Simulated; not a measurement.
# BiF5, r2SCAN: a self-consistent calculation at fixed positions

Program: an electronic-structure code (development build), plane waves with its own PAW datasets. The cell is disordered. It was generated, and needn't be a real material.

## Input

Lengths are in Å, energies in eV and positions fractional. Keys for the starting density, mixing and convergence are left out.

```yaml
crystal:
  lattice:
    - [4.729094, 0.532138, 0.35392]
    - [0.82382, 4.71307, 0.382103]
    - [-0.450716, 0.163454, 4.431042]
  atoms:
    - { symbol: Bi, position: [0.123625, 0.657294, 0.992347] }
    - { symbol: F, position: [0.112208, 0.260391, 0.533935] }
    - { symbol: F, position: [0.428959, 0.843175, 0.479773] }
    - { symbol: F, position: [0.684179, 0.426172, 0.716053] }
    - { symbol: F, position: [0.518101, 0.032266, 0.882814] }
    - { symbol: F, position: [0.613046, 0.188666, 0.304803] }
kpoints:
  mp_grid: { grid: [4, 4, 4], shift: [0.0, 0.0, 0.0] }
magnetization:
  spin_polarized: false
scf:
  occupations: { method: tetrahedron }
  lower_state_search: "off"
hamiltonian:
  pseudopotentials: { kind: paw }
  xc: r2scan
basis:
  ecutwfc: 500
```

## Result

- Free energy: -16447.7438 eV per cell, -2741.2906 eV per atom (its zero depends on the PAW datasets)
- Valence electrons: 50
- k-points at the start of the run: 36
- Spin: not polarised

Electrons near each atom are the smooth valence density's integral over a sphere (radii in Å: Bi 1.40, F 0.96). The spheres may overlap, only waves up to 11 Å⁻¹ are summed, and the values aren't ionic charges.

| Atom | Electrons |
|---|---|
| Bi 1 | 12.03 |
| F 2 | 6.51 |
| F 3 | 6.48 |
| F 4 | 6.49 |
| F 5 | 6.49 |
| F 6 | 6.46 |

Long-wave Fourier components of the smooth valence density, as the integral over the cell of the density times exp(-iG·r), in electrons:

| h k l | d, Å | Re | Im |
|---|---|---|---|
| 0 1 0 | 4.573 | 0.19 | -2.34 |
| 1 0 0 | 4.567 | -7.13 | -3.49 |
| 0 0 1 | 4.429 | -0.92 | 5.47 |
| 1 1 0 | 3.833 | -2.37 | 2.61 |
| 0 1 1 | 3.370 | -3.18 | 5.52 |
| 1 0 -1 | 3.267 | 5.76 | -1.51 |
| 1 0 1 | 3.099 | 2.97 | -1.58 |
| 0 1 -1 | 3.022 | -2.35 | 12.5 |
| 1 1 1 | 2.968 | 7.44 | 15.1 |
| 1 -1 0 | 2.846 | -18.7 | -2.68 |
| 1 1 -1 | 2.833 | -6.06 | 17.9 |
| 1 -1 -1 | 2.512 | -9.59 | -7.69 |
| 1 2 0 | 2.332 | -8.77 | 1.73 |
| 2 1 0 | 2.330 | 0.33 | 7.30 |

This state isn't known to be the ground state.
